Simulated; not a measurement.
# Zr4Cu2S8, a composed functional: a self-consistent calculation at fixed positions

Program: an electronic-structure code (development build), plane waves with its own PAW datasets. The cell is disordered. It was generated, and needn't be a real material.

## Input

Lengths are in Å, energies in eV and positions fractional. Keys for the starting density, mixing and convergence are left out.

```yaml
crystal:
  lattice:
    - [6.742215, 0.880888, -0.362071]
    - [-0.766905, 6.24229, -0.236365]
    - [-0.317861, 0.657358, 6.570184]
  atoms:
    - { symbol: Zr, position: [0.715624, 0.715546, 0.117322] }
    - { symbol: Zr, position: [0.072116, 0.054643, 0.149996] }
    - { symbol: Zr, position: [0.324586, 0.646584, 0.368823] }
    - { symbol: Zr, position: [0.553577, 0.233088, 0.216511] }
    - { symbol: Cu, position: [0.276929, 0.162014, 0.548689] }
    - { symbol: Cu, position: [0.933278, 0.213994, 0.72512] }
    - { symbol: S, position: [0.818203, 0.954926, 0.4603] }
    - { symbol: S, position: [0.969574, 0.415319, 0.351562] }
    - { symbol: S, position: [0.388657, 0.979089, 0.910502] }
    - { symbol: S, position: [0.862741, 0.608075, 0.621385] }
    - { symbol: S, position: [0.264701, 0.336324, 0.886846] }
    - { symbol: S, position: [0.071125, 0.647781, 0.926062] }
    - { symbol: S, position: [0.591467, 0.37051, 0.618648] }
    - { symbol: S, position: [0.440188, 0.641498, 0.788058] }
kpoints:
  mp_grid: { grid: [3, 3, 3], shift: [0.5, 0.5, 0.0] }
magnetization:
  spin_polarized: false
scf:
  occupations: { method: fermi_dirac }
  lower_state_search: "off"
hamiltonian:
  pseudopotentials: { kind: paw }
  xc: { exchange: r2scan, correlation: pbe }
basis:
  ecutwfc: 500
```

## Result

- Free energy: -37284.7889 eV per cell, -2663.1992 eV per atom (its zero depends on the PAW datasets)
- Energy extrapolated to zero smearing: -37284.6101 eV per cell
- Valence electrons: 134
- k-points at the start of the run: 14
- Spin: not polarised

Electrons near each atom are the smooth valence density's integral over a sphere (radii in Å: Zr 1.40, Cu 1.40, S 1.32). The spheres may overlap, only waves up to 11 Å⁻¹ are summed, and the values aren't ionic charges.

| Atom | Electrons |
|---|---|
| Zr 1 | 9.78 |
| Zr 2 | 9.81 |
| Zr 3 | 9.73 |
| Zr 4 | 9.76 |
| Cu 5 | 18.31 |
| Cu 6 | 18.29 |
| S 7 | 5.33 |
| S 8 | 5.36 |
| S 9 | 5.39 |
| S 10 | 5.33 |
| S 11 | 5.46 |
| S 12 | 5.30 |
| S 13 | 5.40 |
| S 14 | 5.42 |

Long-wave Fourier components of the smooth valence density, as its integral over the cell times exp(-iG·r), in electrons:

| h k l | d, Å | Re | Im |
|---|---|---|---|
| 1 0 0 | 6.782 | 7.80 | -10.8 |
| 0 0 1 | 6.570 | -12.6 | 5.62 |
| 0 1 0 | 6.279 | 5.14 | -25.4 |
| 1 0 -1 | 4.942 | -2.00 | -3.09 |
| 0 1 1 | 4.702 | 16.3 | 15.3 |
| 1 1 0 | 4.644 | -2.90 | -16.5 |
| 1 -1 0 | 4.572 | 16.1 | 2.24 |
| 1 0 1 | 4.523 | 2.60 | 20.4 |
| 0 1 -1 | 4.392 | -16.9 | 17.1 |
| 1 -1 -1 | 3.961 | 7.84 | 4.38 |
| 1 1 -1 | 3.810 | -11.8 | 2.91 |
| 1 1 1 | 3.774 | 18.0 | 2.63 |
| 1 -1 1 | 3.574 | -13.8 | -0.22 |
| 2 0 0 | 3.391 | -1.29 | 16.7 |

This state isn't known to be the ground state.
